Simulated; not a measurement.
# LaBi2O4I, PBEsol: a self-consistent calculation at fixed positions

Program: an electronic-structure code (development build), plane waves with its own PAW datasets. The cell is strained, with displaced atoms. It was generated, and needn't be a real material.

## Input

Lengths are in Å, energies in eV and positions fractional. Keys for the starting density, mixing and convergence are left out.

```yaml
crystal:
  lattice:
    - [3.906707, -0.082954, 0.103692]
    - [-0.082954, 4.031951, 0.036537]
    - [0.250249, 0.088178, 9.445456]
  atoms:
    - { symbol: La, position: [0.010815, 0.021078, 0.994486] }
    - { symbol: Bi, position: [0.571899, 0.460543, 0.742885] }
    - { symbol: Bi, position: [0.539643, 0.533908, 0.273749] }
    - { symbol: O, position: [0.466449, 0.964954, 0.865823] }
    - { symbol: O, position: [0.936499, 0.464786, 0.888223] }
    - { symbol: O, position: [0.577595, 0.979874, 0.172824] }
    - { symbol: O, position: [0.020749, 0.46164, 0.138046] }
    - { symbol: I, position: [0.945623, 0.92615, 0.486614] }
kpoints:
  mp_grid: { grid: [5, 5, 2], shift: [0.0, 0.0, 0.5] }
magnetization:
  spin_polarized: false
scf:
  occupations: { method: fermi_dirac, width: 0.0693 }
  lower_state_search: "off"
hamiltonian:
  pseudopotentials: { kind: paw }
  xc: pbesol
basis:
  ecutwfc: 420
```

## Result

- Free energy: -40323.4397 eV per cell, -5040.4300 eV per atom (its zero depends on the PAW datasets)
- Energy extrapolated to zero smearing: -40323.4397 eV per cell
- Valence electrons: 82
- k-points at the start of the run: 25
- Spin: not polarised

Electrons near each atom are the smooth valence density's integral over a sphere (radii in Å: La 1.40, Bi 1.40, O 0.95, I 1.40). The spheres may overlap, only waves up to 11 Å⁻¹ are summed, and the values aren't ionic charges.

| Atom | Electrons |
|---|---|
| La 1 | 8.69 |
| Bi 2 | 12.77 |
| Bi 3 | 12.84 |
| O 4 | 5.69 |
| O 5 | 5.77 |
| O 6 | 5.70 |
| O 7 | 5.64 |
| I 8 | 15.13 |

Long-wave Fourier components of the smooth valence density, as the integral over the cell of the density times exp(-iG·r), in electrons:

| h k l | d, Å | Re | Im |
|---|---|---|---|
| 0 0 1 | 9.434 | 6.10 | -2.46 |
| 0 0 2 | 4.717 | -4.91 | 5.86 |
| 0 1 0 | 4.029 | -2.12 | 3.86 |
| 1 0 0 | 3.900 | -0.64 | 13.0 |
| 0 1 1 | 3.732 | -0.17 | -7.69 |
| 0 1 -1 | 3.678 | -8.65 | -5.85 |
| 1 0 1 | 3.674 | -2.61 | -4.10 |
| 1 0 -1 | 3.538 | -2.00 | -2.55 |
| 0 0 3 | 3.145 | -15.9 | 1.95 |
| 0 1 2 | 3.094 | 23.7 | 4.87 |
| 1 0 2 | 3.088 | 31.0 | -4.09 |
| 0 1 -2 | 3.034 | 27.1 | 3.08 |
| 1 0 -2 | 2.930 | 30.2 | -1.56 |
| 1 -1 0 | 2.864 | 10.2 | -2.62 |

This state isn't known to be the ground state.
